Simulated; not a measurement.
# Nb2Cr4, PBE: a self-consistent calculation at fixed positions

Program: an electronic-structure code (development build), plane waves with its own PAW datasets. The cell is strained, with displaced atoms. It was generated, and needn't be a real material.

## Input

Lengths are in Å, energies in eV and positions fractional. Keys for the starting density, mixing and convergence are left out.

```yaml
crystal:
  lattice:
    - [0.034992, 3.470639, 3.57006]
    - [3.473526, 0.032992, 3.57206]
    - [3.487372, 3.486486, 0.019145]
  atoms:
    - { symbol: Nb, position: [0.971443, 0.004495, 0.003935] }
    - { symbol: Nb, position: [0.23327, 0.225102, 0.274087] }
    - { symbol: Cr, position: [0.626135, 0.639246, 0.608804] }
    - { symbol: Cr, position: [0.154129, 0.590771, 0.617284] }
    - { symbol: Cr, position: [0.633124, 0.626848, 0.112555] }
    - { symbol: Cr, position: [0.624437, 0.107649, 0.618067] }
kpoints:
  mp_grid: { grid: [5, 5, 5], shift: [0.5, 0.0, 0.0] }
magnetization:
  spin_polarized: false
scf:
  occupations: { method: fermi_dirac }
  lower_state_search: "off"
hamiltonian:
  pseudopotentials: { kind: paw }
  xc: pbe
basis:
  ecutwfc: 420
```

## Result

- Free energy: -22615.5079 eV per cell, -3769.2513 eV per atom (its zero depends on the PAW datasets)
- Energy extrapolated to zero smearing: -22615.3965 eV per cell
- Valence electrons: 82
- k-points at the start of the run: 63
- Spin: not polarised

Electrons near each atom are the smooth valence density's integral over a sphere (radii in Å: Nb 1.40, Cr 1.40). The spheres may overlap, only waves up to 11 Å⁻¹ are summed, and the values aren't ionic charges.

| Atom | Electrons |
|---|---|
| Nb 1 | 11.33 |
| Nb 2 | 11.35 |
| Cr 3 | 13.90 |
| Cr 4 | 13.88 |
| Cr 5 | 13.87 |
| Cr 6 | 13.95 |

Long-wave Fourier components of the smooth valence density, as its integral over the cell times exp(-iG·r), in electrons:

| h k l | d, Å | Re | Im |
|---|---|---|---|
| 1 1 1 | 4.069 | -5.79 | -7.53 |
| 0 0 1 | 4.040 | -9.02 | 5.73 |
| 0 1 0 | 4.017 | -5.26 | 6.44 |
| 1 0 0 | 4.014 | -7.12 | 7.55 |
| 1 1 0 | 3.561 | -3.00 | -0.88 |
| 0 1 1 | 3.463 | 0.55 | -0.24 |
| 1 0 1 | 3.462 | 2.49 | 1.54 |
| 1 2 1 | 2.490 | 10.4 | 2.88 |
| 2 1 1 | 2.488 | 10.2 | 4.61 |
| 0 1 -1 | 2.476 | 10.1 | 1.57 |
| 1 0 -1 | 2.475 | 10.5 | 4.12 |
| 1 1 2 | 2.466 | 10.3 | 1.34 |
| 1 -1 0 | 2.431 | 10.8 | 5.09 |
| 2 2 1 | 2.146 | 16.9 | -10.8 |

This state isn't known to be the ground state.
